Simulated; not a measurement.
# SrSi6, r2SCAN: a self-consistent calculation at fixed positions

Program: an electronic-structure code (development build), plane waves with its own PAW datasets. The cell is a known structure type with other elements put in, at an estimated volume. It was generated, and needn't be a real material.

## Input

Lengths are in Å, energies in eV and positions fractional. Keys for the starting density, mixing and convergence are left out.

```yaml
crystal:
  lattice:
    - [5.086013, 0.0, 0.0]
    - [0.0, 5.086013, 0.0]
    - [0.0, 0.0, 5.086013]
  atoms:
    - { symbol: Sr, position: [0.0, 0.0, 0.0] }
    - { symbol: Si, position: [0.5, 0.5, 0.207] }
    - { symbol: Si, position: [0.5, 0.5, 0.793] }
    - { symbol: Si, position: [0.207, 0.5, 0.5] }
    - { symbol: Si, position: [0.793, 0.5, 0.5] }
    - { symbol: Si, position: [0.5, 0.207, 0.5] }
    - { symbol: Si, position: [0.5, 0.793, 0.5] }
kpoints:
  mp_grid: { grid: [4, 4, 4], shift: [0.0, 0.0, 0.0] }
magnetization:
  spin_polarized: false
scf:
  occupations: { method: cold, width: 0.0104 }
  lower_state_search: "off"
hamiltonian:
  pseudopotentials: { kind: paw }
  xc: r2scan
basis:
  ecutwfc: 500
```

## Result

- Free energy: -7378.6997 eV per cell, -1054.1000 eV per atom (its zero depends on the PAW datasets)
- Energy extrapolated to zero smearing: -7378.6996 eV per cell
- Valence electrons: 34
- k-points at the start of the run: 10
- Spin: not polarised

Electrons near each atom are the smooth valence density's integral over a sphere (radii in Å: Sr 1.40, Si 1.40). The spheres may overlap, only waves up to 11 Å⁻¹ are summed, and the values aren't ionic charges.

| Atom | Electrons |
|---|---|
| Sr 1 | 7.93 |
| Si 2 | 4.69 |
| Si 3 | 4.69 |
| Si 4 | 4.69 |
| Si 5 | 4.69 |
| Si 6 | 4.69 |
| Si 7 | 4.69 |

Long-wave Fourier components of the smooth valence density, as its integral over the cell times exp(-iG·r), in electrons:

| h k l | d, Å | Re | Im |
|---|---|---|---|
| 0 0 1 | 5.086 | -2.00 | 0.00 |
| 0 1 0 | 5.086 | -2.00 | 0.00 |
| 1 0 0 | 5.086 | -2.00 | 0.00 |
| 0 1 1 | 3.596 | 7.10 | 0.00 |
| 0 1 -1 | 3.596 | 7.10 | 0.00 |
| 1 0 1 | 3.596 | 7.10 | 0.00 |
| 1 0 -1 | 3.596 | 7.10 | 0.00 |
| 1 1 0 | 3.596 | 7.10 | 0.00 |
| 1 -1 0 | 3.596 | 7.10 | 0.00 |
| 1 1 1 | 2.936 | 5.89 | 0.00 |
| 1 1 -1 | 2.936 | 5.89 | 0.00 |
| 1 -1 1 | 2.936 | 5.89 | 0.00 |
| 1 -1 -1 | 2.936 | 5.89 | 0.00 |
| 0 0 2 | 2.543 | 5.31 | 0.00 |

This state isn't known to be the ground state.
